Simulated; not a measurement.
# Si2CeAg2, PBE +U: a self-consistent calculation at fixed positions

Program: an electronic-structure code (development build), plane waves with its own PAW datasets. The cell is strained, with displaced atoms. It was generated, and needn't be a real material.

## Input

Lengths are in Å, energies in eV and positions fractional. Keys for the starting density, mixing and convergence are left out.

```yaml
crystal:
  lattice:
    - [0.06869, 4.405168, -0.015524]
    - [4.368482, 0.06869, 0.027235]
    - [2.184469, 2.256375, -5.453363]
  atoms:
    - { symbol: Si, position: [0.369688, 0.349158, 0.241026] }
    - { symbol: Si, position: [0.628171, 0.623811, 0.735892] }
    - { symbol: Ce, position: [0.06021, 0.006804, 0.987656] }
    - { symbol: Ag, position: [0.725108, 0.219465, 0.494795] }
    - { symbol: Ag, position: [0.233883, 0.754097, 0.503325] }
kpoints:
  mp_grid: { grid: [5, 5, 4], shift: [0.0, 0.0, 0.5] }
magnetization:
  spin_polarized: true
scf:
  occupations: { method: fermi_dirac }
hamiltonian:
  pseudopotentials: { kind: paw }
  xc: pbe
  hubbard:
    projectors: all-electron-ortho-atomic
    sites: [{ species: Ce, l: f, u_eff: 6.39 }]
basis:
  ecutwfc: 420
```

## Result

- Free energy: -23029.1142 eV per cell, -4605.8228 eV per atom (its zero depends on the PAW datasets)
- Energy extrapolated to zero smearing: -23029.0948 eV per cell
- Valence electrons: 58
- k-points at the start of the run: 50
- Spin: collinear
- Total spin moment of the cell: about 1.0 μB

Electrons near each atom are the smooth valence density's integral over a sphere (radii in Å: Si 1.40, Ce 1.40, Ag 1.40). The spheres may overlap, only waves up to 11 Å⁻¹ are summed, and the values aren't ionic charges. The spin moments are the program's own, from other spheres that don't overlap.

| Atom | Electrons | Spin moment, μB |
|---|---|---|
| Si 1 | 3.26 | -0.01 |
| Si 2 | 3.33 | -0.01 |
| Ce 3 | 9.22 | 1.00 |
| Ag 4 | 18.25 | 0.00 |
| Ag 5 | 18.25 | 0.00 |

Eigenvalues of the Hubbard occupation matrices (spin up; spin down):

- Ce 3 4f: 0.00 0.00 0.00 0.00 0.00 0.01 0.99; 0.00 0.00 0.00 0.00 0.00 0.00 0.00

Long-wave Fourier components of the smooth valence density, as the integral over the cell of the density times exp(-iG·r), in electrons:

| h k l | d, Å | Re | Im |
|---|---|---|---|
| 0 0 1 | 5.459 | -24.6 | 0.47 |
| 1 0 1 | 4.094 | 5.24 | -2.07 |
| 1 0 0 | 4.073 | 2.70 | -2.68 |
| 0 1 0 | 4.072 | 7.42 | -0.25 |
| 0 1 1 | 4.037 | -0.25 | -0.60 |
| 1 1 1 | 3.150 | -18.2 | -6.83 |
| 1 -1 0 | 3.053 | -18.9 | -2.87 |
| 1 0 2 | 2.815 | 3.23 | -0.99 |
| 0 1 -1 | 2.813 | 3.37 | -0.63 |
| 1 0 -1 | 2.795 | 4.82 | -1.84 |
| 0 1 2 | 2.778 | 8.80 | 1.05 |
| 1 1 0 | 2.733 | 26.0 | 3.33 |
| 0 0 2 | 2.729 | 25.5 | 0.62 |
| 1 1 2 | 2.724 | 26.1 | 4.15 |

This state isn't known to be the ground state. An open f shell has many self-consistent states, and a run often ends in a higher one.
